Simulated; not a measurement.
# O6Br2Al2Sr4, r2SCAN: a self-consistent calculation at fixed positions

Program: an electronic-structure code (development build), plane waves with its own PAW datasets. The cell is a known structure type with other elements put in, then strained and with its atoms displaced. It was generated, and needn't be a real material.

## Input

Lengths are in Å, energies in eV and positions fractional. Keys for the starting density, mixing and convergence are left out.

```yaml
crystal:
  lattice:
    - [3.945048, 0.013852, -0.033625]
    - [0.013852, 4.048798, 0.054431]
    - [-0.129616, 0.209814, 15.37699]
  atoms:
    - { symbol: O, position: [0.732625, 0.250338, 0.210343] }
    - { symbol: O, position: [0.274502, 0.768879, 0.221993] }
    - { symbol: O, position: [0.262646, 0.747608, 0.780407] }
    - { symbol: O, position: [0.73174, 0.249834, 0.778454] }
    - { symbol: Br, position: [0.769622, 0.710306, 0.409219] }
    - { symbol: Br, position: [0.263668, 0.262636, 0.57997] }
    - { symbol: Al, position: [0.730919, 0.736253, 0.195854] }
    - { symbol: Al, position: [0.24031, 0.254856, 0.801477] }
    - { symbol: Sr, position: [0.251404, 0.227596, 0.323689] }
    - { symbol: Sr, position: [0.732204, 0.736046, 0.683151] }
    - { symbol: O, position: [0.767335, 0.744375, 0.068816] }
    - { symbol: O, position: [0.244946, 0.278307, 0.925504] }
    - { symbol: Sr, position: [0.263743, 0.257484, 0.090077] }
    - { symbol: Sr, position: [0.730628, 0.759033, 0.913316] }
kpoints:
  mp_grid: { grid: [5, 5, 2], shift: [0.5, 0.5, 0.0] }
magnetization:
  spin_polarized: false
scf:
  occupations: { method: fermi_dirac }
  lower_state_search: "off"
hamiltonian:
  pseudopotentials: { kind: paw }
  xc: r2scan
basis:
  ecutwfc: 500
```

## Result

- Free energy: -24323.9002 eV per cell, -1737.4214 eV per atom (its zero depends on the PAW datasets)
- Energy extrapolated to zero smearing: -24323.9002 eV per cell
- Valence electrons: 96
- k-points at the start of the run: 26
- Spin: not polarised

Electrons near each atom are the smooth valence density's integral over a sphere (radii in Å: O 0.95, Br 1.40, Al 1.40, Sr 1.40). The spheres may overlap, only waves up to 11 Å⁻¹ are summed, and the values aren't ionic charges.

| Atom | Electrons |
|---|---|
| O 1 | 5.73 |
| O 2 | 5.75 |
| O 3 | 5.74 |
| O 4 | 5.75 |
| Br 5 | 6.17 |
| Br 6 | 6.13 |
| Al 7 | 2.78 |
| Al 8 | 2.71 |
| Sr 9 | 8.07 |
| Sr 10 | 8.12 |
| O 11 | 5.67 |
| O 12 | 5.68 |
| Sr 13 | 8.03 |
| Sr 14 | 8.04 |

Long-wave Fourier components of the smooth valence density, as its integral over the cell times exp(-iG·r), in electrons:

| h k l | d, Å | Re | Im |
|---|---|---|---|
| 0 0 1 | 15.371 | 13.7 | -0.10 |
| 0 0 2 | 7.686 | -15.1 | 0.28 |
| 0 0 3 | 5.124 | 0.34 | -1.27 |
| 0 1 0 | 4.048 | -1.78 | -0.04 |
| 1 0 0 | 3.945 | -3.59 | -0.09 |
| 0 1 1 | 3.941 | -6.55 | -1.10 |
| 0 1 -1 | 3.888 | 6.73 | 1.82 |
| 0 0 4 | 3.843 | -1.56 | 0.43 |
| 1 0 -1 | 3.837 | 5.95 | 1.60 |
| 1 0 1 | 3.805 | -7.29 | 0.07 |
| 0 1 2 | 3.622 | -1.84 | -0.49 |
| 0 1 -2 | 3.542 | -1.68 | -0.68 |
| 1 0 -2 | 3.534 | 0.95 | -1.03 |
| 1 0 2 | 3.485 | 4.28 | 0.85 |

This state isn't known to be the ground state.
